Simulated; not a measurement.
# PrO3Ba, PBE +U with spin-orbit coupling: a self-consistent calculation at fixed positions

Program: an electronic-structure code (development build), plane waves with its own PAW datasets. The cell is a known structure type with other elements put in, at an estimated volume, with no exact symmetry. It was generated, and needn't be a real material.

## Input

Lengths are in Å, energies in eV and positions fractional. Keys for the starting density, mixing and convergence are left out.

```yaml
crystal:
  lattice:
    - [4.56769992, 0.0, 0.0]
    - [0.0, 4.56769992, 0.0]
    - [0.0, 0.0, 4.56769992]
  atoms:
    - { symbol: Pr, position: [0.981324944, 0.995698357, 0.979256658] }
    - { symbol: O, position: [0.506324578, 0.999114108, 0.000614427] }
    - { symbol: O, position: [0.0200897, 0.515505621, 0.995151995] }
    - { symbol: O, position: [0.986518947, 0.998857947, 0.503239652] }
    - { symbol: Ba, position: [0.53348487, 0.499230882, 0.497202464] }
kpoints:
  mp_grid: { grid: [4, 4, 4], shift: [0.5, 0.5, 0.5] }
magnetization:
  noncollinear: true
  spin_orbit: true
scf:
  occupations: { method: fermi_dirac, width: 0.0244 }
hamiltonian:
  pseudopotentials: { kind: paw_fr }
  xc: pbe
  hubbard:
    projectors: all-electron-ortho-atomic
    sites: [{ species: Pr, l: f, u: 3.08, j: 0.87 }]
basis:
  ecutwfc: 420
```

## Result

- Free energy: -14603.2570 eV per cell, -2920.6514 eV per atom (its zero depends on the PAW datasets)
- Energy extrapolated to zero smearing: -14603.2446 eV per cell
- Valence electrons: 41
- k-points at the start of the run: 32
- Spin: spinor wavefunctions, with every site's spin moment under 0.01 μB

Electrons near each atom are the smooth valence density's integral over a sphere (radii in Å: Pr 1.40, O 0.95, Ba 1.40). The spheres may overlap, only waves up to 11 Å⁻¹ are summed, and the values aren't ionic charges.

| Atom | Electrons |
|---|---|
| Pr 1 | 10.60 |
| O 2 | 5.61 |
| O 3 | 5.60 |
| O 4 | 5.61 |
| Ba 5 | 7.28 |

Eigenvalues of the Hubbard occupation matrices (spin and orbital together):

- Pr 1 4f: 0.02 0.02 0.04 0.04 0.05 0.05 0.10 0.10 0.16 0.16 0.16 0.16 0.53 0.53

Long-wave Fourier components of the smooth valence density, as the integral over the cell of the density times exp(-iG·r), in electrons:

| h k l | d, Å | Re | Im |
|---|---|---|---|
| 0 0 1 | 4.568 | 8.09 | 1.28 |
| 0 1 0 | 4.568 | 8.18 | 0.81 |
| 1 0 0 | 4.568 | 8.17 | 2.25 |
| 0 1 1 | 3.230 | 5.15 | 1.45 |
| 0 1 -1 | 3.230 | 5.22 | -0.16 |
| 1 0 1 | 3.230 | 4.95 | 0.22 |
| 1 0 -1 | 3.230 | 5.09 | -2.04 |
| 1 1 0 | 3.230 | 5.18 | 1.78 |
| 1 -1 0 | 3.230 | 5.10 | 0.46 |
| 1 1 1 | 2.637 | -10.5 | 2.40 |
| 1 1 -1 | 2.637 | -10.2 | 1.35 |
| 1 -1 1 | 2.637 | -10.5 | 1.48 |
| 1 -1 -1 | 2.637 | -10.4 | 0.43 |
| 0 0 2 | 2.284 | 15.7 | 0.96 |

A later search on this cell and these settings reached a state 225 meV per atom lower, so the state above isn't the ground state. An open f shell has many self-consistent states, and a run often ends in a higher one.
